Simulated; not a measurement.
# F8Na2Au2, r2SCAN: a self-consistent calculation at fixed positions

Program: an electronic-structure code (development build), plane waves with its own PAW datasets. The cell is a known structure type with other elements put in, at an estimated volume, with no exact symmetry. It was generated, and needn't be a real material.

## Input

Lengths are in Å, energies in eV and positions fractional. Keys for the starting density, mixing and convergence are left out.

```yaml
crystal:
  lattice:
    - [-0.13752397, 5.6622322, -0.06408468]
    - [5.51838609, -0.13752397, -0.01748009]
    - [2.70668699, 2.82195089, -5.28669893]
  atoms:
    - { symbol: F, position: [0.80418, 0.318039, 0.713057] }
    - { symbol: F, position: [0.330248, 0.467908, 0.731534] }
    - { symbol: F, position: [0.452945, 0.940068, 0.728861] }
    - { symbol: F, position: [0.950599, 0.799411, 0.73092] }
    - { symbol: F, position: [0.674624, 0.526064, 0.310981] }
    - { symbol: F, position: [0.1929, 0.674344, 0.266968] }
    - { symbol: F, position: [0.04823, 0.207515, 0.255132] }
    - { symbol: F, position: [0.542496, 0.02665, 0.286792] }
    - { symbol: Na, position: [0.251079, 0.228625, 0.498121] }
    - { symbol: Na, position: [0.757835, 0.746205, 0.493984] }
    - { symbol: Au, position: [0.507147, 0.999967, 0.983569] }
    - { symbol: Au, position: [0.996176, 0.499481, 0.995145] }
kpoints:
  mp_grid: { grid: [4, 4, 4], shift: [0.5, 0.5, 0.0] }
magnetization:
  spin_polarized: false
scf:
  occupations: { method: fermi_dirac }
  lower_state_search: "off"
hamiltonian:
  pseudopotentials: { kind: paw }
  xc: r2scan
basis:
  ecutwfc: 500
```

## Result

- Free energy: -35780.9375 eV per cell, -2981.7448 eV per atom (its zero depends on the PAW datasets)
- Energy extrapolated to zero smearing: -35780.9374 eV per cell
- Valence electrons: 112
- k-points at the start of the run: 32
- Spin: not polarised

Electrons near each atom are the smooth valence density's integral over a sphere (radii in Å: F 0.96, Na 1.40, Au 1.40). The spheres may overlap, only waves up to 11 Å⁻¹ are summed, and the values aren't ionic charges.

| Atom | Electrons |
|---|---|
| F 1 | 6.72 |
| F 2 | 6.67 |
| F 3 | 6.69 |
| F 4 | 6.71 |
| F 5 | 6.65 |
| F 6 | 6.69 |
| F 7 | 6.70 |
| F 8 | 6.65 |
| Na 9 | 8.33 |
| Na 10 | 8.42 |
| Au 11 | 17.90 |
| Au 12 | 17.80 |

Long-wave Fourier components of the smooth valence density, as the integral over the cell of the density times exp(-iG·r), in electrons:

| h k l | d, Å | Re | Im |
|---|---|---|---|
| 0 0 1 | 5.245 | 6.81 | 1.98 |
| 1 0 1 | 5.027 | 0.59 | -3.25 |
| 1 0 0 | 4.931 | -1.44 | 1.08 |
| 0 1 1 | 4.895 | -1.25 | 0.84 |
| 0 1 0 | 4.866 | -1.45 | 0.89 |
| 1 -1 0 | 4.049 | -23.4 | -0.05 |
| 1 1 1 | 3.854 | -21.7 | 2.03 |
| 1 -1 1 | 3.223 | -34.2 | 2.00 |
| 1 -1 -1 | 3.188 | -37.9 | 4.41 |
| 1 1 2 | 3.137 | -36.3 | -6.22 |
| 1 1 0 | 3.076 | -35.4 | -1.31 |
| 1 0 2 | 3.005 | -1.26 | -2.56 |
| 0 1 2 | 2.962 | -0.66 | -0.42 |
| 1 0 -1 | 2.944 | 2.51 | -0.03 |

This state isn't known to be the ground state.
